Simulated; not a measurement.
# Sm2Sn6, PBE: a self-consistent calculation at fixed positions

Program: an electronic-structure code (development build), plane waves with its own PAW datasets. The cell matches entry 1541118 of the Crystallography Open Database, at 1.045 times its volume per atom.

## Input

Lengths are in Å, energies in eV and positions fractional. Keys for the starting density, mixing and convergence are left out.

```yaml
crystal:
  lattice:
    - [4.74631287, 4.74631287, 0.0]
    - [4.74631287, -4.74631287, 0.0]
    - [0.0, 0.0, 4.74631287]
  atoms:
    - { symbol: Sm, position: [0.0, 0.0, 0.0] }
    - { symbol: Sm, position: [0.5, 0.5, 0.0] }
    - { symbol: Sn, position: [0.25, 0.75, 0.5] }
    - { symbol: Sn, position: [0.75, 0.25, 0.5] }
    - { symbol: Sn, position: [0.25, 0.25, 0.5] }
    - { symbol: Sn, position: [0.75, 0.75, 0.5] }
    - { symbol: Sn, position: [0.0, 0.5, 0.0] }
    - { symbol: Sn, position: [0.5, 0.0, 0.0] }
kpoints:
  mp_grid: { grid: [3, 3, 4], shift: [0.0, 0.0, 0.0] }
magnetization:
  spin_polarized: true
scf:
  occupations: { method: fermi_dirac }
hamiltonian:
  pseudopotentials: { kind: paw }
  xc: pbe
basis:
  ecutwfc: 420
```

## Result

- Free energy: -52638.7879 eV per cell, -6579.8485 eV per atom (its zero depends on the PAW datasets)
- Energy extrapolated to zero smearing: -52638.5440 eV per cell
- Valence electrons: 116
- k-points at the start of the run: 19 (the crystal's symmetry wasn't imposed)
- Spin: collinear
- Total spin moment of the cell: about 0.0 μB

Electrons near each atom are the smooth valence density's integral over a sphere (radii in Å: Sm 1.40, Sn 1.40). The spheres may overlap, only waves up to 11 Å⁻¹ are summed, and the values aren't ionic charges. The spin moments are the program's own, from other spheres that don't overlap.

| Atom | Electrons | Spin moment, μB |
|---|---|---|
| Sm 1 | 13.79 | -5.67 |
| Sm 2 | 13.79 | 5.67 |
| Sn 3 | 12.20 | 0.00 |
| Sn 4 | 12.20 | 0.00 |
| Sn 5 | 12.20 | 0.00 |
| Sn 6 | 12.20 | 0.00 |
| Sn 7 | 12.20 | 0.00 |
| Sn 8 | 12.20 | 0.00 |

Long-wave Fourier components of the smooth valence density, as its integral over the cell times exp(-iG·r), in electrons:

| h k l | d, Å | Re | Im |
|---|---|---|---|
| 0 0 1 | 4.746 | 2.34 | 0.00 |
| 1 1 0 | 4.746 | 2.34 | 0.00 |
| 1 -1 0 | 4.746 | 2.34 | 0.00 |
| 0 2 0 | 3.356 | 1.34 | 0.00 |
| 1 1 1 | 3.356 | 1.35 | 0.00 |
| 1 1 -1 | 3.356 | 1.35 | 0.00 |
| 1 -1 1 | 3.356 | 1.35 | 0.00 |
| 1 -1 -1 | 3.356 | 1.35 | 0.00 |
| 2 0 0 | 3.356 | 1.34 | 0.00 |
| 0 2 1 | 2.740 | 60.7 | 0.00 |
| 0 2 -1 | 2.740 | 60.7 | 0.00 |
| 2 0 1 | 2.740 | 60.7 | 0.00 |
| 2 0 -1 | 2.740 | 60.7 | 0.00 |
| 0 0 2 | 2.373 | 52.0 | 0.00 |

This state isn't known to be the ground state. An open f shell has many self-consistent states, and a run often ends in a higher one.
